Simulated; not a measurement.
# Ca8O4H4, PBE: a self-consistent calculation at fixed positions

Program: an electronic-structure code (development build), plane waves with its own PAW datasets. The cell is a known structure type with other elements put in, then strained and with its atoms displaced. It was generated, and needn't be a real material.

## Input

Lengths are in Å, energies in eV and positions fractional. Keys for the starting density, mixing and convergence are left out.

```yaml
crystal:
  lattice:
    - [0.040498, 5.031596, 4.990866]
    - [4.989383, 0.06687, 4.964495]
    - [5.060134, 5.075975, -0.003881]
  atoms:
    - { symbol: Ca, position: [0.245906, 0.24164, 0.232081] }
    - { symbol: Ca, position: [0.219582, 0.751172, 0.772213] }
    - { symbol: Ca, position: [0.23939, 0.237153, 0.790179] }
    - { symbol: Ca, position: [0.765589, 0.217847, 0.75692] }
    - { symbol: Ca, position: [0.785459, 0.243736, 0.240841] }
    - { symbol: Ca, position: [0.758836, 0.768484, 0.755933] }
    - { symbol: Ca, position: [0.240641, 0.784819, 0.239366] }
    - { symbol: Ca, position: [0.764872, 0.764035, 0.214534] }
    - { symbol: O, position: [0.998132, 0.993717, 0.002152] }
    - { symbol: O, position: [0.496818, 0.002257, 0.005897] }
    - { symbol: O, position: [0.997621, 0.995447, 0.509931] }
    - { symbol: O, position: [0.008881, 0.503749, 0.992922] }
    - { symbol: H, position: [0.509845, 0.491925, 0.501187] }
    - { symbol: H, position: [0.999815, 0.505163, 0.497215] }
    - { symbol: H, position: [0.505142, 0.498202, 0.997719] }
    - { symbol: H, position: [0.506401, 0.002606, 0.493358] }
kpoints:
  mp_grid: { grid: [3, 3, 3], shift: [0.5, 0.0, 0.5] }
magnetization:
  spin_polarized: false
scf:
  occupations: { method: gaussian, width: 0.1289 }
  lower_state_search: "off"
hamiltonian:
  pseudopotentials: { kind: paw }
  xc: pbe
basis:
  ecutwfc: 420
```

## Result

- Free energy: -16881.2754 eV per cell, -1055.0797 eV per atom (its zero depends on the PAW datasets)
- Energy extrapolated to zero smearing: -16881.2260 eV per cell
- Valence electrons: 108
- k-points at the start of the run: 14
- Spin: not polarised

Electrons near each atom are the smooth valence density's integral over a sphere (radii in Å: Ca 1.40, O 0.95, H 0.66). The spheres may overlap, only waves up to 11 Å⁻¹ are summed, and the values aren't ionic charges.

| Atom | Electrons |
|---|---|
| Ca 1 | 8.61 |
| Ca 2 | 8.63 |
| Ca 3 | 8.62 |
| Ca 4 | 8.61 |
| Ca 5 | 8.59 |
| Ca 6 | 8.61 |
| Ca 7 | 8.60 |
| Ca 8 | 8.63 |
| O 9 | 5.64 |
| O 10 | 5.65 |
| O 11 | 5.64 |
| O 12 | 5.65 |
| H 13 | 0.60 |
| H 14 | 0.60 |
| H 15 | 0.60 |
| H 16 | 0.60 |

Long-wave Fourier components of the smooth valence density, as its integral over the cell times exp(-iG·r), in electrons:

| h k l | d, Å | Re | Im |
|---|---|---|---|
| 0 0 1 | 5.821 | 17.0 | 0.21 |
| 1 1 1 | 5.814 | -16.5 | 0.82 |
| 1 0 0 | 5.753 | 16.0 | -0.24 |
| 0 1 0 | 5.712 | 15.9 | 0.31 |
| 1 0 1 | 5.019 | -0.06 | -1.34 |
| 0 1 1 | 5.003 | -0.06 | -0.03 |
| 1 1 0 | 4.979 | -0.04 | 1.56 |
| 1 1 2 | 3.584 | -1.22 | 0.87 |
| 2 1 1 | 3.543 | -1.05 | 0.73 |
| 1 0 -1 | 3.540 | 1.31 | -2.53 |
| 0 1 -1 | 3.527 | 1.18 | 0.28 |
| 1 2 1 | 3.519 | -1.16 | 0.29 |
| 1 -1 0 | 3.505 | 1.01 | 0.25 |
| 2 1 2 | 3.044 | 5.88 | 0.38 |

This state isn't known to be the ground state.
